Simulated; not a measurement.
# Ag2F2S2La2, r2SCAN: a self-consistent calculation at fixed positions

Program: an electronic-structure code (development build), plane waves with its own PAW datasets. The cell is a known structure type with other elements put in, then strained and with its atoms displaced. It was generated, and needn't be a real material.

## Input

Lengths are in Å, energies in eV and positions fractional. Keys for the starting density, mixing and convergence are left out.

```yaml
crystal:
  lattice:
    - [4.070922, -0.087764, -0.026641]
    - [-0.087764, 4.195496, -0.00322]
    - [-0.05946, -0.007186, 9.407092]
  atoms:
    - { symbol: Ag, position: [0.768512, 0.282334, 0.497233] }
    - { symbol: Ag, position: [0.23741, 0.699366, 0.491481] }
    - { symbol: F, position: [0.758574, 0.25839, 0.00862] }
    - { symbol: F, position: [0.241562, 0.762543, 0.007952] }
    - { symbol: S, position: [0.243999, 0.211274, 0.703912] }
    - { symbol: S, position: [0.712141, 0.78855, 0.324469] }
    - { symbol: La, position: [0.242263, 0.312107, 0.140591] }
    - { symbol: La, position: [0.777347, 0.732309, 0.827802] }
kpoints:
  mp_grid: { grid: [5, 4, 2], shift: [0.0, 0.5, 0.5] }
magnetization:
  spin_polarized: false
scf:
  occupations: { method: fermi_dirac }
  lower_state_search: "off"
hamiltonian:
  pseudopotentials: { kind: paw }
  xc: r2scan
basis:
  ecutwfc: 500
```

## Result

- Free energy: -31178.3147 eV per cell, -3897.2893 eV per atom (its zero depends on the PAW datasets)
- Energy extrapolated to zero smearing: -31178.2312 eV per cell
- Valence electrons: 86
- k-points at the start of the run: 20
- Spin: not polarised

Electrons near each atom are the smooth valence density's integral over a sphere (radii in Å: Ag 1.40, F 0.96, S 1.32, La 1.40). The spheres may overlap, only waves up to 11 Å⁻¹ are summed, and the values aren't ionic charges.

| Atom | Electrons |
|---|---|
| Ag 1 | 18.10 |
| Ag 2 | 18.12 |
| F 3 | 6.77 |
| F 4 | 6.77 |
| S 5 | 5.30 |
| S 6 | 5.34 |
| La 7 | 8.16 |
| La 8 | 8.12 |

Long-wave Fourier components of the smooth valence density, as its integral over the cell times exp(-iG·r), in electrons:

| h k l | d, Å | Re | Im |
|---|---|---|---|
| 0 0 1 | 9.406 | -16.1 | -0.54 |
| 0 0 2 | 4.703 | 32.7 | 1.04 |
| 0 1 0 | 4.193 | -8.81 | -0.04 |
| 1 0 0 | 4.068 | 4.15 | -0.26 |
| 0 1 -1 | 3.832 | 7.23 | -2.29 |
| 0 1 1 | 3.827 | 3.71 | 0.61 |
| 1 0 -1 | 3.751 | 1.54 | -2.90 |
| 1 0 1 | 3.716 | -4.04 | -0.06 |
| 0 0 3 | 3.135 | -18.1 | -8.36 |
| 0 1 -2 | 3.133 | 4.93 | -2.27 |
| 0 1 2 | 3.127 | -18.9 | -0.57 |
| 1 0 -2 | 3.097 | 13.2 | -0.69 |
| 1 0 2 | 3.057 | -6.93 | -0.82 |
| 1 -1 0 | 2.984 | -23.4 | 2.43 |

This state isn't known to be the ground state.
